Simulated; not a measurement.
# Bi2K2F12, PBE: a self-consistent calculation at fixed positions

Program: an electronic-structure code (development build), plane waves with its own PAW datasets. The cell is strained, with displaced atoms. It was generated, and needn't be a real material.

## Input

Lengths are in Å, energies in eV and positions fractional. Keys for the starting density, mixing and convergence are left out.

```yaml
crystal:
  lattice:
    - [5.11708, -0.087409, -0.02198]
    - [-0.087409, 5.2231, 0.074373]
    - [-0.042175, 0.142709, 10.200665]
  atoms:
    - { symbol: Bi, position: [0.012262, 0.992347, 0.246916] }
    - { symbol: Bi, position: [0.99849, 0.994162, 0.750316] }
    - { symbol: K, position: [0.527107, 0.478798, 0.017342] }
    - { symbol: K, position: [0.493699, 0.496253, 0.501639] }
    - { symbol: F, position: [0.248825, 0.756552, 0.25183] }
    - { symbol: F, position: [0.690961, 0.685897, 0.748116] }
    - { symbol: F, position: [0.705206, 0.291942, 0.261309] }
    - { symbol: F, position: [0.289265, 0.268526, 0.754397] }
    - { symbol: F, position: [0.253539, 0.176184, 0.110281] }
    - { symbol: F, position: [0.100489, 0.734833, 0.878633] }
    - { symbol: F, position: [0.72665, 0.844695, 0.101235] }
    - { symbol: F, position: [0.858137, 0.290427, 0.884253] }
    - { symbol: F, position: [0.662641, 0.156269, 0.590795] }
    - { symbol: F, position: [0.873363, 0.740486, 0.363723] }
    - { symbol: F, position: [0.307642, 0.858756, 0.605221] }
    - { symbol: F, position: [0.12429, 0.2513, 0.372891] }
kpoints:
  mp_grid: { grid: [4, 4, 2], shift: [0.5, 0.5, 0.0] }
magnetization:
  spin_polarized: false
scf:
  occupations: { method: fermi_dirac }
  lower_state_search: "off"
hamiltonian:
  pseudopotentials: { kind: paw }
  xc: pbe
basis:
  ecutwfc: 420
```

## Result

- Free energy: -37565.1417 eV per cell, -2347.8214 eV per atom (its zero depends on the PAW datasets)
- Energy extrapolated to zero smearing: -37565.1149 eV per cell
- Valence electrons: 132
- k-points at the start of the run: 16
- Spin: not polarised

Electrons near each atom are the smooth valence density's integral over a sphere (radii in Å: Bi 1.40, K 1.40, F 0.96). The spheres may overlap, only waves up to 11 Å⁻¹ are summed, and the values aren't ionic charges.

| Atom | Electrons |
|---|---|
| Bi 1 | 13.69 |
| Bi 2 | 12.74 |
| K 3 | 7.92 |
| K 4 | 7.94 |
| F 5 | 6.86 |
| F 6 | 6.58 |
| F 7 | 6.60 |
| F 8 | 6.64 |
| F 9 | 6.68 |
| F 10 | 6.70 |
| F 11 | 6.64 |
| F 12 | 6.61 |
| F 13 | 6.57 |
| F 14 | 6.77 |
| F 15 | 6.58 |
| F 16 | 6.71 |

Long-wave Fourier components of the smooth valence density, as its integral over the cell times exp(-iG·r), in electrons:

| h k l | d, Å | Re | Im |
|---|---|---|---|
| 0 0 1 | 10.197 | 0.20 | -2.15 |
| 0 1 0 | 5.219 | 15.4 | -1.17 |
| 1 0 0 | 5.115 | 14.3 | 0.52 |
| 0 0 2 | 5.099 | -27.0 | 0.22 |
| 0 1 1 | 4.700 | -2.07 | -1.85 |
| 0 1 -1 | 4.594 | -1.91 | 1.97 |
| 1 0 -1 | 4.586 | 5.66 | 6.62 |
| 1 0 1 | 4.558 | 3.99 | -2.14 |
| 1 -1 0 | 3.716 | 27.7 | -9.97 |
| 0 1 2 | 3.699 | -21.8 | -17.3 |
| 1 0 -2 | 3.625 | -24.5 | -20.5 |
| 0 1 -2 | 3.597 | -22.0 | 11.1 |
| 1 0 2 | 3.597 | -28.6 | 26.5 |
| 1 1 0 | 3.593 | 24.4 | -1.50 |

This state isn't known to be the ground state.
